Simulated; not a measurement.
# As2Cu4, r2SCAN +U: a self-consistent calculation at fixed positions

Program: an electronic-structure code (development build), plane waves with its own PAW datasets. The cell is disordered. It was generated, and needn't be a real material.

## Input

Lengths are in Å, energies in eV and positions fractional. Keys for the starting density, mixing and convergence are left out.

```yaml
crystal:
  lattice:
    - [4.35785, -0.322069, -0.27608]
    - [-0.403228, 4.260931, 0.208865]
    - [-0.836908, 0.098685, 5.002655]
  atoms:
    - { symbol: As, position: [0.392344, 0.974741, 0.617708] }
    - { symbol: As, position: [0.694859, 0.501739, 0.00455] }
    - { symbol: Cu, position: [0.500333, 0.953167, 0.158609] }
    - { symbol: Cu, position: [0.859968, 0.640269, 0.517796] }
    - { symbol: Cu, position: [0.220811, 0.401446, 0.281267] }
    - { symbol: Cu, position: [0.948794, 0.043629, 0.885867] }
kpoints:
  mp_grid: { grid: [4, 4, 4], shift: [0.0, 0.5, 0.5] }
magnetization:
  spin_polarized: false
scf:
  occupations: { method: fermi_dirac, width: 0.0846 }
  lower_state_search: "off"
hamiltonian:
  pseudopotentials: { kind: paw }
  xc: r2scan
  hubbard:
    projectors: all-electron-ortho-atomic
    sites: [{ species: Cu, l: d, u_eff: 3.44 }]
basis:
  ecutwfc: 500
```

## Result

- Free energy: -36251.3786 eV per cell, -6041.8964 eV per atom (its zero depends on the PAW datasets)
- Energy extrapolated to zero smearing: -36251.3542 eV per cell
- Valence electrons: 106
- k-points at the start of the run: 32
- Spin: not polarised

Electrons near each atom are the smooth valence density's integral over a sphere (radii in Å: As 1.40, Cu 1.40). The spheres may overlap, only waves up to 11 Å⁻¹ are summed, and the values aren't ionic charges.

| Atom | Electrons |
|---|---|
| As 1 | 14.12 |
| As 2 | 14.20 |
| Cu 3 | 18.77 |
| Cu 4 | 18.52 |
| Cu 5 | 18.61 |
| Cu 6 | 18.70 |

Eigenvalues of the Hubbard occupation matrices (for one spin):

- Cu 3 3d: 0.96 0.97 0.98 0.99 0.99
- Cu 4 3d: 0.97 0.98 0.99 0.99 0.99
- Cu 5 3d: 0.97 0.98 0.98 0.99 0.99
- Cu 6 3d: 0.96 0.98 0.98 0.99 0.99

Long-wave Fourier components of the smooth valence density, as its integral over the cell times exp(-iG·r), in electrons:

| h k l | d, Å | Re | Im |
|---|---|---|---|
| 0 0 1 | 4.934 | 5.13 | -9.78 |
| 0 1 0 | 4.218 | 7.55 | 5.50 |
| 1 0 0 | 4.211 | -0.74 | 5.46 |
| 1 0 -1 | 3.615 | 9.54 | -5.06 |
| 0 1 1 | 3.282 | 7.80 | 4.05 |
| 1 -1 0 | 3.243 | 1.82 | -3.35 |
| 0 1 -1 | 3.136 | 17.0 | -27.0 |
| 1 -1 -1 | 3.005 | -8.33 | 6.48 |
| 1 0 1 | 2.906 | -18.5 | 23.4 |
| 1 1 0 | 2.772 | -26.9 | -9.51 |
| 1 1 -1 | 2.543 | 16.1 | -30.5 |
| 1 -1 1 | 2.488 | 20.7 | 20.8 |
| 0 0 2 | 2.467 | 6.53 | -5.94 |
| 1 0 -2 | 2.365 | 11.1 | -0.28 |

This state isn't known to be the ground state.
